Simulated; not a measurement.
# La2, r2SCAN: a self-consistent calculation at fixed positions

Program: an electronic-structure code (development build), plane waves with its own PAW datasets. The cell is a known structure type with other elements put in, at an estimated volume. It was generated, and needn't be a real material.

## Input

Lengths are in Å, energies in eV and positions fractional. Keys for the starting density, mixing and convergence are left out.

```yaml
crystal:
  lattice:
    - [1.862062, 3.225181, 0.0]
    - [-1.862062, 3.225181, 0.0]
    - [0.0, 0.0, 12.012815]
  atoms:
    - { symbol: La, position: [0.33333, 0.33334, 0.25] }
    - { symbol: La, position: [0.66666, 0.66667, 0.75] }
kpoints:
  mp_grid: { grid: [6, 6, 2], shift: [0.0, 0.0, 0.5] }
magnetization:
  spin_polarized: false
scf:
  occupations: { method: fermi_dirac }
  lower_state_search: "off"
hamiltonian:
  pseudopotentials: { kind: paw }
  xc: r2scan
basis:
  ecutwfc: 500
```

## Result

- Free energy: -12527.0910 eV per cell, -6263.5455 eV per atom (its zero depends on the PAW datasets)
- Energy extrapolated to zero smearing: -12526.9709 eV per cell
- Valence electrons: 22
- k-points at the start of the run: 7
- Spin: not polarised

Electrons near each atom are the smooth valence density's integral over a sphere (radii in Å: La 1.40). The spheres may overlap, only waves up to 11 Å⁻¹ are summed, and the values aren't ionic charges.

| Atom | Electrons |
|---|---|
| La 1 | 8.18 |
| La 2 | 8.18 |

Long-wave Fourier components of the smooth valence density, as its integral over the cell times exp(-iG·r), in electrons:

| h k l | d, Å | Re | Im |
|---|---|---|---|
| 0 0 2 | 6.006 | -16.4 | 0.00 |
| 0 1 0 | 3.225 | -4.22 | 0.00 |
| 1 0 0 | 3.225 | -4.22 | 0.00 |
| 1 1 0 | 3.225 | -4.22 | 0.00 |
| 0 1 1 | 3.115 | -7.02 | 0.00 |
| 0 1 -1 | 3.115 | 7.02 | 0.00 |
| 1 0 1 | 3.115 | -7.02 | 0.00 |
| 1 0 -1 | 3.115 | 7.02 | 0.00 |
| 1 1 1 | 3.115 | 7.02 | 0.00 |
| 1 1 -1 | 3.115 | -7.02 | 0.00 |
| 0 0 4 | 3.003 | 8.62 | 0.00 |
| 0 1 2 | 2.841 | 3.57 | 0.00 |
| 0 1 -2 | 2.841 | 3.57 | 0.00 |
| 1 0 2 | 2.841 | 3.57 | 0.00 |

This state isn't known to be the ground state.
